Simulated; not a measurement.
# O4Ag2K2Na4, a composed functional: a self-consistent calculation at fixed positions

Program: an electronic-structure code (development build), plane waves with its own PAW datasets. The cell is a known structure type with other elements put in, at an estimated volume, with no exact symmetry. It was generated, and needn't be a real material.

## Input

Lengths are in Å, energies in eV and positions fractional. Keys for the starting density, mixing and convergence are left out.

```yaml
crystal:
  lattice:
    - [10.11973541, 0.04247172, -0.02476645]
    - [0.02266035, 5.41646858, 0.0232086]
    - [-0.00965922, 0.01696538, 3.96282605]
  atoms:
    - { symbol: O, position: [0.138945, 0.750443, 0.02933] }
    - { symbol: O, position: [0.85271, 0.231243, 0.002983] }
    - { symbol: O, position: [0.649617, 0.748227, 0.462347] }
    - { symbol: O, position: [0.356208, 0.283299, 0.48714] }
    - { symbol: Ag, position: [0.000608, 0.99103, 0.967195] }
    - { symbol: Ag, position: [0.498361, 0.488065, 0.506062] }
    - { symbol: K, position: [0.999634, 0.515873, 0.488286] }
    - { symbol: K, position: [0.48885, 0.989903, 0.979797] }
    - { symbol: Na, position: [0.276061, 0.396288, 0.983868] }
    - { symbol: Na, position: [0.742843, 0.60719, 0.985227] }
    - { symbol: Na, position: [0.756687, 0.102596, 0.474974] }
    - { symbol: Na, position: [0.246841, 0.887305, 0.476463] }
kpoints:
  mp_grid: { grid: [2, 4, 5], shift: [0.5, 0.5, 0.5] }
magnetization:
  spin_polarized: false
scf:
  occupations: { method: fermi_dirac }
  lower_state_search: "off"
hamiltonian:
  pseudopotentials: { kind: paw }
  xc:
    exchange: { pbe: { weight: 1.0, kappa: 1.147, mu: 0.1631 } }
    correlation: pbe
basis:
  ecutwfc: 420
```

## Result

- Free energy: -26323.9420 eV per cell, -2193.6618 eV per atom (its zero depends on the PAW datasets)
- Energy extrapolated to zero smearing: -26323.9420 eV per cell
- Valence electrons: 116
- k-points at the start of the run: 20
- Spin: not polarised

Electrons near each atom are the smooth valence density's integral over a sphere (radii in Å: O 0.95, Ag 1.40, K 1.40, Na 1.40). The spheres may overlap, only waves up to 11 Å⁻¹ are summed, and the values aren't ionic charges.

| Atom | Electrons |
|---|---|
| O 1 | 5.63 |
| O 2 | 5.60 |
| O 3 | 5.56 |
| O 4 | 5.69 |
| Ag 5 | 18.46 |
| Ag 6 | 18.54 |
| K 7 | 7.89 |
| K 8 | 7.88 |
| Na 9 | 8.48 |
| Na 10 | 8.42 |
| Na 11 | 8.46 |
| Na 12 | 8.38 |

Long-wave Fourier components of the smooth valence density, as its integral over the cell times exp(-iG·r), in electrons:

| h k l | d, Å | Re | Im |
|---|---|---|---|
| 1 0 0 | 10.119 | -0.98 | -0.33 |
| 0 1 0 | 5.416 | -0.68 | 1.59 |
| 2 0 0 | 5.060 | 10.0 | 3.31 |
| 1 1 0 | 4.792 | 21.2 | 4.43 |
| 1 -1 0 | 4.759 | 20.8 | -1.75 |
| 0 0 1 | 3.963 | -0.17 | 0.42 |
| 2 1 0 | 3.713 | 22.2 | -0.97 |
| 1 0 -1 | 3.696 | 26.8 | -1.31 |
| 1 0 1 | 3.684 | 27.1 | 1.27 |
| 2 -1 0 | 3.682 | -22.3 | -1.22 |
| 3 0 0 | 3.373 | 3.34 | -3.64 |
| 0 1 1 | 3.211 | 18.3 | 1.93 |
| 0 1 -1 | 3.185 | 15.2 | 0.61 |
| 2 0 -1 | 3.127 | 1.92 | -3.45 |

This state isn't known to be the ground state.
